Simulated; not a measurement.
# Tl7H4, PBE: a self-consistent calculation at fixed positions

Program: an electronic-structure code (development build), plane waves with its own PAW datasets. The cell is a crystal's, with a point defect. It was generated, and needn't be a real material.

## Input

Lengths are in Å, energies in eV and positions fractional. Keys for the starting density, mixing and convergence are left out.

```yaml
crystal:
  lattice:
    - [5.64943, -0.003661, -0.004316]
    - [-0.006463, 9.978096, 0.003635]
    - [-0.005569, 0.002657, 7.273953]
  atoms:
    - { symbol: Tl, position: [0.265441, 0.699485, 0.069434] }
    - { symbol: Tl, position: [0.714888, 0.312789, 0.964928] }
    - { symbol: Tl, position: [0.747067, 0.24807, 0.545927] }
    - { symbol: Tl, position: [0.34263, 0.463951, 0.655127] }
    - { symbol: Tl, position: [0.299939, 0.039882, 0.168448] }
    - { symbol: Tl, position: [0.807029, 0.572234, 0.342678] }
    - { symbol: Tl, position: [0.692994, 0.915778, 0.834837] }
    - { symbol: H, position: [0.254986, 0.426813, 0.235224] }
    - { symbol: H, position: [0.256992, 0.120149, 0.700308] }
    - { symbol: H, position: [0.770753, 0.584131, 0.791541] }
    - { symbol: H, position: [0.747603, 0.94559, 0.297031] }
kpoints:
  mp_grid: { grid: [3, 2, 3], shift: [0.5, 0.0, 0.0] }
magnetization:
  spin_polarized: true
scf:
  occupations: { method: fermi_dirac }
hamiltonian:
  pseudopotentials: { kind: paw }
  xc: pbe
total_charge: 1
basis:
  ecutwfc: 420
```

## Result

- Free energy: -80168.1574 eV per cell, -7288.0143 eV per atom (its zero depends on the PAW datasets)
- Energy extrapolated to zero smearing: -80168.0505 eV per cell
- Valence electrons: 94
- k-points at the start of the run: 10
- Spin: collinear, with every site's spin moment under 0.01 μB

Electrons near each atom are the smooth valence density's integral over a sphere (radii in Å: Tl 1.40, H 0.66). The spheres may overlap, only waves up to 11 Å⁻¹ are summed, and the values aren't ionic charges.

| Atom | Electrons |
|---|---|
| Tl 1 | 11.09 |
| Tl 2 | 11.11 |
| Tl 3 | 11.12 |
| Tl 4 | 11.11 |
| Tl 5 | 11.08 |
| Tl 6 | 11.10 |
| Tl 7 | 11.07 |
| H 8 | 0.50 |
| H 9 | 0.49 |
| H 10 | 0.50 |
| H 11 | 0.50 |

Long-wave Fourier components of the smooth valence density, as its integral over the cell times exp(-iG·r), in electrons:

| h k l | d, Å | Re | Im |
|---|---|---|---|
| 0 1 0 | 9.978 | -8.85 | -6.41 |
| 0 0 1 | 7.274 | 8.90 | 0.66 |
| 0 1 1 | 5.880 | 21.4 | 8.95 |
| 0 1 -1 | 5.876 | 4.36 | 11.5 |
| 1 0 0 | 5.649 | -12.5 | 11.3 |
| 0 2 0 | 4.989 | 5.65 | 0.90 |
| 1 -1 0 | 4.919 | -16.0 | -4.84 |
| 1 1 0 | 4.913 | 10.6 | 1.46 |
| 1 0 -1 | 4.465 | 5.49 | -1.34 |
| 1 0 1 | 4.458 | -14.8 | -16.1 |
| 0 2 1 | 4.116 | -25.9 | 2.41 |
| 0 2 -1 | 4.113 | 14.5 | 7.72 |
| 1 -1 -1 | 4.078 | 12.2 | -6.27 |
| 1 1 -1 | 4.073 | 23.3 | -8.84 |

This state isn't known to be the ground state.
